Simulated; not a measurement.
# Fe3O8ClPb4, a composed functional: a self-consistent calculation at fixed positions

Program: an electronic-structure code (development build), plane waves with its own PAW datasets. The cell is a slab in vacuum. It was generated, and needn't be a real material.

## Input

Lengths are in Å, energies in eV and positions fractional. Keys for the starting density, mixing and convergence are left out.

```yaml
crystal:
  lattice:
    - [5.660135, 0.0, 0.0]
    - [-0.902243, 15.435783, 0.0]
    - [0.0, 0.0, 18.4652402]
  atoms:
    - { symbol: Fe, position: [0.12885, 0.502484, 0.46205167] }
    - { symbol: O, position: [0.90263, 0.500389, 0.53481124] }
    - { symbol: O, position: [0.37766, 0.50996, 0.53818751] }
    - { symbol: Cl, position: [0.137879, 0.006731, 0.46295279] }
    - { symbol: Pb, position: [0.633335, 0.121349, 0.46637286] }
    - { symbol: Pb, position: [0.64793, 0.883667, 0.46460598] }
    - { symbol: Pb, position: [0.646003, 0.375374, 0.46698764] }
    - { symbol: Pb, position: [0.630371, 0.622793, 0.46032437] }
    - { symbol: Fe, position: [0.130801, 0.24736, 0.46875958] }
    - { symbol: Fe, position: [0.108948, 0.750611, 0.46718892] }
    - { symbol: O, position: [0.124015, 0.372442, 0.4663956] }
    - { symbol: O, position: [0.124743, 0.628863, 0.4706191] }
    - { symbol: O, position: [0.899369, 0.221619, 0.53704132] }
    - { symbol: O, position: [0.372304, 0.218379, 0.53967563] }
    - { symbol: O, position: [0.902887, 0.791916, 0.53874166] }
    - { symbol: O, position: [0.39903, 0.788512, 0.5380435] }
kpoints:
  mp_grid: { grid: [3, 2, 1], shift: [0.0, 0.0, 0.0] }
magnetization:
  spin_polarized: false
scf:
  occupations: { method: fermi_dirac }
  lower_state_search: "off"
hamiltonian:
  pseudopotentials: { kind: paw }
  xc: { exchange: slater, correlation: lyp }
efield:
  axis: 3
  dipole_correction: true
basis:
  ecutwfc: 420
```

## Result

- Free energy: -64523.9518 eV per cell, -4032.7470 eV per atom (its zero depends on the PAW datasets)
- Energy extrapolated to zero smearing: -64523.4785 eV per cell
- Valence electrons: 159
- k-points at the start of the run: 4
- Spin: not polarised

Electrons near each atom are the smooth valence density's integral over a sphere (radii in Å: Fe 1.40, O 0.95, Cl 1.28, Pb 1.40). The spheres may overlap, only waves up to 11 Å⁻¹ are summed, and the values aren't ionic charges.

| Atom | Electrons |
|---|---|
| Fe 1 | 15.97 |
| O 2 | 5.34 |
| O 3 | 5.29 |
| Cl 4 | 6.04 |
| Pb 5 | 11.76 |
| Pb 6 | 11.79 |
| Pb 7 | 11.70 |
| Pb 8 | 11.72 |
| Fe 9 | 15.82 |
| Fe 10 | 15.63 |
| O 11 | 5.44 |
| O 12 | 5.46 |
| O 13 | 5.37 |
| O 14 | 5.31 |
| O 15 | 5.33 |
| O 16 | 5.28 |

Long-wave Fourier components of the smooth valence density, as its integral over the cell times exp(-iG·r), in electrons:

| h k l | d, Å | Re | Im |
|---|---|---|---|
| 0 0 1 | 18.465 | -153 | -17.2 |
| 0 1 0 | 15.436 | -22.9 | -0.19 |
| 0 1 1 | 11.843 | 22.5 | 2.46 |
| 0 1 -1 | 11.843 | 21.8 | -1.88 |
| 0 0 2 | 9.233 | 136 | 32.0 |
| 0 1 2 | 7.923 | -20.6 | -4.74 |
| 0 1 -2 | 7.923 | -19.4 | 3.58 |
| 0 2 0 | 7.718 | -16.1 | -0.83 |
| 0 2 1 | 7.121 | 15.1 | -1.16 |
| 0 2 -1 | 7.121 | 16.5 | 2.65 |
| 0 0 3 | 6.155 | -110 | -42.5 |
| 0 2 2 | 5.921 | -13.6 | 2.87 |
| 0 2 -2 | 5.921 | -16.0 | -3.89 |
| 0 1 3 | 5.717 | 17.3 | 6.81 |

This state isn't known to be the ground state.
